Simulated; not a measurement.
# Sn2S4, revPBE with spin-orbit coupling: a self-consistent calculation at fixed positions

Program: an electronic-structure code (development build), plane waves with its own PAW datasets. The cell is a known structure type with other elements put in, at an estimated volume, with no exact symmetry. It was generated, and needn't be a real material.

## Input

Lengths are in Å, energies in eV and positions fractional. Keys for the starting density, mixing and convergence are left out.

```yaml
crystal:
  lattice:
    - [5.40181393, 2.99515252, 0.05208192]
    - [-1.87942815, 3.13167912, -0.0128957]
    - [3.69022647, -0.06235895, 5.34478811]
  atoms:
    - { symbol: Sn, position: [0.967468, 0.975323, 0.030242] }
    - { symbol: Sn, position: [0.532978, 0.397138, 0.968255] }
    - { symbol: S, position: [0.197879, 0.106312, 0.268751] }
    - { symbol: S, position: [0.718218, 0.523176, 0.284543] }
    - { symbol: S, position: [0.31697, 0.324448, 0.717513] }
    - { symbol: S, position: [0.820324, 0.818312, 0.722144] }
kpoints:
  mp_grid: { grid: [4, 5, 4], shift: [0.5, 0.0, 0.5] }
magnetization:
  noncollinear: true
  spin_orbit: true
scf:
  occupations: { method: fermi_dirac, width: 0.0527 }
hamiltonian:
  pseudopotentials: { kind: paw_fr }
  xc: revpbe
basis:
  ecutwfc: 420
```

## Result

- Free energy: -15683.1106 eV per cell, -2613.8518 eV per atom (its zero depends on the PAW datasets)
- Energy extrapolated to zero smearing: -15683.1105 eV per cell
- Valence electrons: 52
- k-points at the start of the run: 40
- Spin: spinor wavefunctions, with every site's spin moment under 0.01 μB

Electrons near each atom are the smooth valence density's integral over a sphere (radii in Å: Sn 1.40, S 1.32). The spheres may overlap, only waves up to 11 Å⁻¹ are summed, and the values aren't ionic charges.

| Atom | Electrons |
|---|---|
| Sn 1 | 12.49 |
| Sn 2 | 12.33 |
| S 3 | 5.33 |
| S 4 | 5.52 |
| S 5 | 5.29 |
| S 6 | 5.44 |

Long-wave Fourier components of the smooth valence density, as its integral over the cell times exp(-iG·r), in electrons:

| h k l | d, Å | Re | Im |
|---|---|---|---|
| 1 0 1 | 5.377 | 0.20 | -0.59 |
| 0 0 1 | 5.312 | 18.9 | 0.07 |
| 1 0 0 | 5.298 | 0.65 | 4.57 |
| 0 1 -1 | 3.459 | 2.44 | -1.19 |
| 0 1 0 | 3.445 | 0.93 | -5.53 |
| 1 -1 1 | 3.190 | 9.17 | -3.23 |
| 1 1 0 | 3.096 | 11.0 | 5.31 |
| 1 0 2 | 3.094 | -1.08 | -2.96 |
| 2 0 1 | 3.086 | 10.8 | 0.80 |
| 1 0 -1 | 3.049 | 0.03 | 6.58 |
| 1 -1 2 | 2.753 | 8.19 | -3.50 |
| 1 -1 0 | 2.717 | 19.2 | -8.41 |
| 2 0 2 | 2.688 | 22.5 | -1.09 |
| 1 1 1 | 2.678 | 6.30 | 3.60 |

This state isn't known to be the ground state.
